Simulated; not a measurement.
# Pt2TaO3, PBEsol: a self-consistent calculation at fixed positions

Program: an electronic-structure code (development build), plane waves with its own PAW datasets. The cell is a known structure type with other elements put in, then strained and with its atoms displaced. It was generated, and needn't be a real material.

## Input

Lengths are in Å, energies in eV and positions fractional. Keys for the starting density, mixing and convergence are left out.

```yaml
crystal:
  lattice:
    - [2.645295, 4.578058, -8.0e-06]
    - [-2.642563, 4.576481, 0.00021]
    - [-0.000147, 7.8e-05, 3.554757]
  atoms:
    - { symbol: Pt, position: [0.326892, 0.326952, 0.536902] }
    - { symbol: Pt, position: [0.650948, 0.681645, 0.481842] }
    - { symbol: Ta, position: [0.99648, 0.032741, 0.960529] }
    - { symbol: O, position: [0.474179, 0.503956, 0.944291] }
    - { symbol: O, position: [0.465655, 0.027417, 0.998675] }
    - { symbol: O, position: [0.029859, 0.531152, 0.963911] }
kpoints:
  mp_grid: { grid: [4, 4, 5], shift: [0.5, 0.0, 0.0] }
magnetization:
  spin_polarized: false
scf:
  occupations: { method: fermi_dirac }
  lower_state_search: "off"
hamiltonian:
  pseudopotentials: { kind: paw }
  xc: pbesol
basis:
  ecutwfc: 420
```

## Result

- Free energy: -36246.2051 eV per cell, -6041.0342 eV per atom (its zero depends on the PAW datasets)
- Energy extrapolated to zero smearing: -36246.1416 eV per cell
- Valence electrons: 67
- k-points at the start of the run: 40
- Spin: not polarised

Electrons near each atom are the smooth valence density's integral over a sphere (radii in Å: Pt 1.40, Ta 1.40, O 0.95). The spheres may overlap, only waves up to 11 Å⁻¹ are summed, and the values aren't ionic charges.

| Atom | Electrons |
|---|---|
| Pt 1 | 16.91 |
| Pt 2 | 16.63 |
| Ta 3 | 10.44 |
| O 4 | 5.47 |
| O 5 | 5.48 |
| O 6 | 5.47 |

Long-wave Fourier components of the smooth valence density, as its integral over the cell times exp(-iG·r), in electrons:

| h k l | d, Å | Re | Im |
|---|---|---|---|
| 1 0 0 | 4.580 | -10.8 | -3.71 |
| 0 1 0 | 4.578 | -8.77 | -1.22 |
| 1 1 0 | 4.577 | -11.0 | 0.02 |
| 0 0 1 | 3.555 | -3.28 | 5.96 |
| 1 0 -1 | 2.808 | 8.75 | -2.13 |
| 1 0 1 | 2.808 | 15.5 | -1.16 |
| 0 1 1 | 2.808 | 13.6 | -2.83 |
| 1 1 1 | 2.808 | 8.87 | 2.60 |
| 0 1 -1 | 2.808 | 7.26 | 0.06 |
| 1 1 -1 | 2.808 | 15.2 | 0.38 |
| 1 -1 0 | 2.644 | 20.4 | 2.23 |
| 2 1 0 | 2.644 | 20.9 | 3.20 |
| 1 2 0 | 2.642 | 19.3 | -3.93 |
| 2 0 0 | 2.290 | 7.07 | 0.45 |

This state isn't known to be the ground state.
